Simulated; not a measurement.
# O, PBE: a self-consistent calculation at fixed positions

Program: an electronic-structure code (development build), plane waves with its own PAW datasets. The system is an isolated atom, molecule or cluster in a periodic box.

## Input

Lengths are in Å, energies in eV and positions fractional. Keys for the starting density, mixing and convergence are left out.

```yaml
crystal:
  lattice:
    - [6.844313, 0.0, 0.0]
    - [0.0, 8.212617, 0.0]
    - [0.0, 0.0, 6.762688]
  atoms:
    - { symbol: O, position: [0.183173, 0.677273, 0.620149] }
kpoints:
  mp_grid: { grid: [1, 1, 1], shift: [0.0, 0.0, 0.0] }
magnetization:
  spin_polarized: false
scf:
  occupations: { method: fermi_dirac }
  lower_state_search: "off"
hamiltonian:
  pseudopotentials: { kind: paw }
  xc: pbe
basis:
  ecutwfc: 420
```

## Result

- Free energy: -560.3368 eV per cell, -560.3368 eV per atom (its zero depends on the PAW datasets)
- Energy extrapolated to zero smearing: -560.1458 eV per cell
- Valence electrons: 6
- k-points at the start of the run: 1
- Spin: not polarised

Electrons near each atom are the smooth valence density's integral over a sphere (radii in Å: O 0.95). The spheres may overlap, only waves up to 11 Å⁻¹ are summed, and the values aren't ionic charges.

| Atom | Electrons |
|---|---|
| O 1 | 5.00 |

Long-wave Fourier components of the smooth valence density, as its integral over the cell times exp(-iG·r), in electrons:

| h k l | d, Å | Re | Im |
|---|---|---|---|
| 0 1 0 | 8.213 | -2.51 | 5.11 |
| 1 0 0 | 6.844 | 2.27 | -5.08 |
| 0 0 1 | 6.763 | -4.05 | 3.81 |
| 1 1 0 | 5.258 | 3.38 | 4.07 |
| 1 -1 0 | 5.258 | -5.29 | 0.20 |
| 0 1 1 | 5.221 | -1.55 | -5.05 |
| 0 1 -1 | 5.221 | 4.94 | -1.86 |
| 1 0 1 | 4.811 | 1.70 | 4.88 |
| 1 0 -1 | 4.811 | -4.77 | 1.99 |
| 1 1 1 | 4.151 | -4.89 | -0.60 |
| 1 1 -1 | 4.151 | 0.30 | -4.91 |
| 1 -1 1 | 4.151 | 3.46 | -3.50 |
| 1 -1 -1 | 4.151 | 3.71 | 3.24 |
| 0 2 0 | 4.106 | -2.99 | -3.88 |

This state isn't known to be the ground state.
